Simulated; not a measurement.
# O3CrSr2, HSE06: a self-consistent calculation at fixed positions

Program: an electronic-structure code (development build), plane waves with its own PAW datasets. The cell is a known structure type with other elements put in, at an estimated volume. It was generated, and needn't be a real material.

## Input

Lengths are in Å, energies in eV and positions fractional. Keys for the starting density, mixing and convergence are left out.

```yaml
crystal:
  lattice:
    - [0.0, 3.51241562, 0.0]
    - [3.95506547, 0.0, 0.0]
    - [1.97753224, 1.75620781, -6.37524757]
  atoms:
    - { symbol: O, position: [0.0, 0.5, 0.0], spin: 0.0 }
    - { symbol: Cr, position: [0.0, 0.0, 0.0], spin: 3.0 }
    - { symbol: O, position: [0.161, 0.161, 0.678], spin: 0.0 }
    - { symbol: O, position: [0.839, 0.839, 0.322], spin: 0.0 }
    - { symbol: Sr, position: [0.353, 0.353, 0.294], spin: 0.0 }
    - { symbol: Sr, position: [0.647, 0.647, 0.706], spin: 0.0 }
kpoints:
  mp_grid: { grid: [5, 5, 3], shift: [0, 0, 0] }
magnetization:
  spin_polarized: true
scf:
  occupations: { method: fermi_dirac }
hamiltonian:
  pseudopotentials: { kind: paw }
  xc: hse06
basis:
  ecutwfc: 420
```

## Result

- Free energy: -12179.3041 eV per cell, -2029.8840 eV per atom (its zero depends on the PAW datasets)
- Energy extrapolated to zero smearing: -12179.3041 eV per cell
- Valence electrons: 52
- k-points at the start of the run: 38
- Spin: collinear
- Total spin moment of the cell: about 4.0 μB

Electrons near each atom are the smooth valence density's integral over a sphere (radii in Å: O 0.95, Cr 1.40, Sr 1.40). The spheres may overlap, only waves up to 11 Å⁻¹ are summed, and the values aren't ionic charges. The spin moments are the program's own, from other spheres that don't overlap.

| Atom | Electrons | Spin moment, μB |
|---|---|---|
| O 1 | 5.79 | 0.04 |
| Cr 2 | 13.65 | 2.88 |
| O 3 | 5.69 | 0.01 |
| O 4 | 5.69 | 0.01 |
| Sr 5 | 8.13 | 0.01 |
| Sr 6 | 8.13 | 0.01 |

Long-wave Fourier components of the smooth valence density, as its integral over the cell times exp(-iG·r), in electrons:

| h k l | d, Å | Re | Im |
|---|---|---|---|
| 0 0 1 | 6.375 | 8.76 | 0.00 |
| 0 1 0 | 3.777 | 3.77 | 0.00 |
| 0 1 1 | 3.777 | 3.77 | 0.00 |
| 1 0 0 | 3.386 | 13.8 | 0.00 |
| 1 0 1 | 3.386 | 13.8 | 0.00 |
| 0 0 2 | 3.188 | -0.09 | 0.00 |
| 0 1 2 | 2.895 | 4.02 | 0.00 |
| 0 1 -1 | 2.895 | 4.02 | 0.00 |
| 1 0 2 | 2.708 | 12.2 | 0.00 |
| 1 0 -1 | 2.708 | 12.2 | 0.00 |
| 1 1 1 | 2.626 | 20.6 | 0.00 |
| 1 -1 0 | 2.626 | 20.6 | 0.00 |
| 1 1 0 | 2.428 | -1.09 | 0.00 |
| 1 1 2 | 2.428 | -1.09 | 0.00 |

This state isn't known to be the ground state. A hybrid can settle in a wrong state on a partly filled d or f shell, so these values are doubtful.
